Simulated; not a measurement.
# YbSr, PBE: a self-consistent calculation at fixed positions

Program: an electronic-structure code (development build), plane waves with its own PAW datasets. The cell is a known structure type with other elements put in, at an estimated volume. It was generated, and needn't be a real material.

## Input

Lengths are in Å, energies in eV and positions fractional. Keys for the starting density, mixing and convergence are left out.

```yaml
crystal:
  lattice:
    - [0.0, 3.07893398, 3.07893398]
    - [3.07893398, 0.0, 3.07893398]
    - [3.07893398, 3.07893398, 0.0]
  atoms:
    - { symbol: Yb, position: [0.0, 0.0, 0.0], spin: 1, spin_axis: [1.0, 0.0, 0.0] }
    - { symbol: Sr, position: [0.5, 0.5, 0.5] }
kpoints:
  mp_grid: { grid: [5, 5, 5], shift: [0.0, 0.0, 0.0] }
magnetization:
  noncollinear: true
  spin_orbit: false
  spin_spiral: { q: [0.0, 0.0, 0.0] }
scf:
  occupations: { method: fermi_dirac }
hamiltonian:
  pseudopotentials: { kind: paw }
  xc: pbe
basis:
  ecutwfc: 420
```

## Result

- Free energy: -17337.3946 eV per cell, -8668.6973 eV per atom (its zero depends on the PAW datasets)
- Energy extrapolated to zero smearing: -17337.3750 eV per cell
- Valence electrons: 34
- k-points at the start of the run: 10
- Spin: spinor wavefunctions, with every site's spin moment under 0.01 μB

Electrons near each atom are the smooth valence density's integral over a sphere (radii in Å: Yb 1.40, Sr 1.40). The spheres may overlap, only waves up to 11 Å⁻¹ are summed, and the values aren't ionic charges.

| Atom | Electrons |
|---|---|
| Yb 1 | 22.19 |
| Sr 2 | 8.27 |

Long-wave Fourier components of the smooth valence density, as its integral over the cell times exp(-iG·r), in electrons:

| h k l | d, Å | Re | Im |
|---|---|---|---|
| 0 0 1 | 3.555 | 12.4 | 0.00 |
| 0 1 0 | 3.555 | 12.4 | 0.00 |
| 1 0 0 | 3.555 | 12.4 | 0.00 |
| 1 1 1 | 3.555 | 12.4 | 0.00 |
| 0 1 1 | 3.079 | 21.2 | 0.00 |
| 1 0 1 | 3.079 | 21.2 | 0.00 |
| 1 1 0 | 3.079 | 21.2 | 0.00 |
| 0 1 -1 | 2.177 | 15.9 | 0.00 |
| 1 0 -1 | 2.177 | 15.9 | 0.00 |
| 1 1 2 | 2.177 | 15.9 | 0.00 |
| 1 2 1 | 2.177 | 15.9 | 0.00 |
| 1 -1 0 | 2.177 | 15.9 | 0.00 |
| 2 1 1 | 2.177 | 15.9 | 0.00 |
| 0 1 2 | 1.857 | 9.09 | 0.00 |

This state isn't known to be the ground state.
